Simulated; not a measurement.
# As2S6Pd6, r2SCAN +U: a self-consistent calculation at fixed positions

Program: an electronic-structure code (development build), plane waves with its own PAW datasets. The cell is a known structure type with other elements put in, then strained and with its atoms displaced. It was generated, and needn't be a real material.

## Input

Lengths are in Å, energies in eV and positions fractional. Keys for the starting density, mixing and convergence are left out.

```yaml
crystal:
  lattice:
    - [5.069442, 2.970077, 2.875459]
    - [-5.123662, 3.162451, 2.769287]
    - [0.139492, -6.042603, 2.725397]
  atoms:
    - { symbol: As, position: [0.013307, 0.989424, 0.995341] }
    - { symbol: As, position: [0.501933, 0.502651, 0.496356] }
    - { symbol: S, position: [0.597715, 0.271667, 0.305029] }
    - { symbol: S, position: [0.277423, 0.590769, 0.267717] }
    - { symbol: S, position: [0.251848, 0.280039, 0.578361] }
    - { symbol: S, position: [0.778132, 0.765593, 0.076185] }
    - { symbol: S, position: [0.781161, 0.106912, 0.78906] }
    - { symbol: S, position: [0.11159, 0.796358, 0.774343] }
    - { symbol: Pd, position: [0.46499, 0.287082, 0.923832] }
    - { symbol: Pd, position: [0.934127, 0.473552, 0.29309] }
    - { symbol: Pd, position: [0.281925, 0.936699, 0.477132] }
    - { symbol: Pd, position: [0.43106, 0.800879, 0.978259] }
    - { symbol: Pd, position: [0.798706, 0.992506, 0.423622] }
    - { symbol: Pd, position: [0.995058, 0.442079, 0.790648] }
kpoints:
  mp_grid: { grid: [3, 3, 3], shift: [0.5, 0.5, 0.5] }
magnetization:
  spin_polarized: false
scf:
  occupations: { method: fermi_dirac }
  lower_state_search: "off"
hamiltonian:
  pseudopotentials: { kind: paw }
  xc: r2scan
  hubbard:
    projectors: all-electron-ortho-atomic
    sites: [{ species: Pd, l: d, u_eff: 1.26 }]
basis:
  ecutwfc: 500
```

## Result

- Free energy: -57074.9960 eV per cell, -4076.7854 eV per atom (its zero depends on the PAW datasets)
- Energy extrapolated to zero smearing: -57074.8419 eV per cell
- Valence electrons: 174
- k-points at the start of the run: 14
- Spin: not polarised

Electrons near each atom are the smooth valence density's integral over a sphere (radii in Å: As 1.40, S 1.32, Pd 1.40). The spheres may overlap, only waves up to 11 Å⁻¹ are summed, and the values aren't ionic charges.

| Atom | Electrons |
|---|---|
| As 1 | 14.69 |
| As 2 | 14.65 |
| S 3 | 5.68 |
| S 4 | 5.60 |
| S 5 | 5.54 |
| S 6 | 5.56 |
| S 7 | 5.46 |
| S 8 | 5.86 |
| Pd 9 | 17.15 |
| Pd 10 | 17.27 |
| Pd 11 | 17.35 |
| Pd 12 | 17.39 |
| Pd 13 | 17.28 |
| Pd 14 | 17.25 |

Eigenvalues of the Hubbard occupation matrices (for one spin):

- Pd 9 4d: 0.79 0.96 0.97 0.98 0.98
- Pd 10 4d: 0.77 0.97 0.97 0.98 0.99
- Pd 11 4d: 0.79 0.95 0.97 0.98 0.98
- Pd 12 4d: 0.79 0.95 0.97 0.98 0.98
- Pd 13 4d: 0.78 0.96 0.96 0.98 0.98
- Pd 14 4d: 0.77 0.96 0.97 0.98 0.98

Long-wave Fourier components of the smooth valence density, as its integral over the cell times exp(-iG·r), in electrons:

| h k l | d, Å | Re | Im |
|---|---|---|---|
| 1 0 0 | 6.136 | 2.74 | -5.09 |
| 0 1 0 | 6.115 | 1.34 | -1.17 |
| 0 0 1 | 6.094 | -0.44 | 0.18 |
| 0 1 -1 | 5.301 | -7.09 | 3.96 |
| 1 0 -1 | 5.130 | -13.1 | -1.59 |
| 1 -1 0 | 5.093 | -9.88 | -0.99 |
| 1 1 -1 | 4.035 | -2.84 | 2.98 |
| 1 -1 1 | 3.988 | 0.93 | -0.08 |
| 1 1 0 | 3.833 | 10.2 | -2.32 |
| 1 -1 -1 | 3.832 | -1.31 | -1.46 |
| 1 0 1 | 3.808 | 11.7 | -4.05 |
| 0 1 1 | 3.733 | 10.6 | 0.98 |
| 0 2 -1 | 3.199 | -32.4 | 20.0 |
| 0 1 -2 | 3.190 | 30.5 | 14.3 |

This state isn't known to be the ground state.
